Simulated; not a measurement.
# Dy2Cr2Sb2O2, a composed functional: a self-consistent calculation at fixed positions

Program: an electronic-structure code (development build), plane waves with its own PAW datasets. The cell is a known structure type with other elements put in, at an estimated volume. It was generated, and needn't be a real material.

## Input

Lengths are in Å, energies in eV and positions fractional. Keys for the starting density, mixing and convergence are left out.

```yaml
crystal:
  lattice:
    - [4.067815, 0.0, 0.0]
    - [0.0, 4.067815, 0.0]
    - [0.0, 0.0, 9.094691]
  atoms:
    - { symbol: Dy, position: [0.25, 0.25, 0.1346] }
    - { symbol: Dy, position: [0.75, 0.75, 0.8654] }
    - { symbol: Cr, position: [0.75, 0.25, 0.5] }
    - { symbol: Cr, position: [0.25, 0.75, 0.5] }
    - { symbol: Sb, position: [0.25, 0.25, 0.6688] }
    - { symbol: Sb, position: [0.75, 0.75, 0.3312] }
    - { symbol: O, position: [0.75, 0.25, 0.0] }
    - { symbol: O, position: [0.25, 0.75, 0.0] }
kpoints:
  mp_grid: { grid: [5, 5, 2], shift: [0.5, 0.5, 0.0] }
magnetization:
  spin_polarized: false
scf:
  occupations: { method: fermi_dirac, width: 0.0717 }
  lower_state_search: "off"
hamiltonian:
  pseudopotentials: { kind: paw }
  xc:
    exchange: { pbe: { weight: 1.0, kappa: 0.932, mu: 0.2779 } }
    correlation: { pbe: { weight: 1.0, beta: 0.0388 } }
basis:
  ecutwfc: 420
```

## Result

- Free energy: -42454.1375 eV per cell, -5306.7672 eV per atom (its zero depends on the PAW datasets)
- Energy extrapolated to zero smearing: -42453.7246 eV per cell
- Valence electrons: 110
- k-points at the start of the run: 12
- Spin: not polarised

Electrons near each atom are the smooth valence density's integral over a sphere (radii in Å: Dy 1.40, Cr 1.40, Sb 1.40, O 0.95). The spheres may overlap, only waves up to 11 Å⁻¹ are summed, and the values aren't ionic charges.

| Atom | Electrons |
|---|---|
| Dy 1 | 17.85 |
| Dy 2 | 17.85 |
| Cr 3 | 13.53 |
| Cr 4 | 13.53 |
| Sb 5 | 13.47 |
| Sb 6 | 13.47 |
| O 7 | 5.64 |
| O 8 | 5.64 |

Long-wave Fourier components of the smooth valence density, as its integral over the cell times exp(-iG·r), in electrons:

| h k l | d, Å | Re | Im |
|---|---|---|---|
| 0 0 1 | 9.095 | -3.69 | 0.00 |
| 0 0 2 | 4.547 | 18.1 | 0.00 |
| 0 1 1 | 3.713 | -3.41 | 0.00 |
| 0 1 -1 | 3.713 | 3.41 | 0.00 |
| 1 0 1 | 3.713 | -3.41 | 0.00 |
| 1 0 -1 | 3.713 | 3.41 | 0.00 |
| 0 1 2 | 3.032 | -40.7 | 0.00 |
| 0 1 -2 | 3.032 | 40.7 | 0.00 |
| 1 0 2 | 3.032 | -40.7 | 0.00 |
| 1 0 -2 | 3.032 | 40.7 | 0.00 |
| 0 0 3 | 3.032 | -12.8 | 0.00 |
| 1 1 0 | 2.876 | -14.6 | 0.00 |
| 1 -1 0 | 2.876 | 14.6 | 0.00 |
| 1 1 1 | 2.743 | -16.7 | 0.00 |

A later search on this cell and these settings reached a state 8.8 meV per atom lower, so the state above isn't the ground state.
